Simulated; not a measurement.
# H2La, r2SCAN: a self-consistent calculation at fixed positions

Program: an electronic-structure code (development build), plane waves with its own PAW datasets. The cell is a known structure type with other elements put in, at an estimated volume. It was generated, and needn't be a real material.

## Input

Lengths are in Å, energies in eV and positions fractional. Keys for the starting density, mixing and convergence are left out.

```yaml
crystal:
  lattice:
    - [0.0, 2.843513, 2.843513]
    - [2.843513, 0.0, 2.843513]
    - [2.843513, 2.843513, 0.0]
  atoms:
    - { symbol: H, position: [0.25, 0.25, 0.25] }
    - { symbol: H, position: [0.75, 0.75, 0.75] }
    - { symbol: La, position: [0.0, 0.0, 0.0] }
kpoints:
  mp_grid: { grid: [6, 6, 6], shift: [0.0, 0.0, 0.0] }
magnetization:
  spin_polarized: false
scf:
  occupations: { method: fermi_dirac }
  lower_state_search: "off"
hamiltonian:
  pseudopotentials: { kind: paw }
  xc: r2scan
basis:
  ecutwfc: 500
```

## Result

- Free energy: -6298.7977 eV per cell, -2099.5992 eV per atom (its zero depends on the PAW datasets)
- Energy extrapolated to zero smearing: -6298.7865 eV per cell
- Valence electrons: 13
- k-points at the start of the run: 16
- Spin: not polarised

Electrons near each atom are the smooth valence density's integral over a sphere (radii in Å: H 0.66, La 1.40). The spheres may overlap, only waves up to 11 Å⁻¹ are summed, and the values aren't ionic charges.

| Atom | Electrons |
|---|---|
| H 1 | 0.68 |
| H 2 | 0.68 |
| La 3 | 8.13 |

Long-wave Fourier components of the smooth valence density, as its integral over the cell times exp(-iG·r), in electrons:

| h k l | d, Å | Re | Im |
|---|---|---|---|
| 0 0 1 | 3.283 | 4.54 | 0.00 |
| 0 1 0 | 3.283 | 4.54 | 0.00 |
| 1 0 0 | 3.283 | 4.54 | 0.00 |
| 1 1 1 | 3.283 | 4.54 | 0.00 |
| 0 1 1 | 2.844 | 2.15 | 0.00 |
| 1 0 1 | 2.844 | 2.15 | 0.00 |
| 1 1 0 | 2.844 | 2.15 | 0.00 |
| 0 1 -1 | 2.011 | 2.48 | 0.00 |
| 1 0 -1 | 2.011 | 2.48 | 0.00 |
| 1 1 2 | 2.011 | 2.48 | 0.00 |
| 1 -1 0 | 2.011 | 2.48 | 0.00 |
| 1 2 1 | 2.011 | 2.48 | 0.00 |
| 2 1 1 | 2.011 | 2.48 | 0.00 |
| 0 1 2 | 1.715 | 0.63 | 0.00 |

This state isn't known to be the ground state.
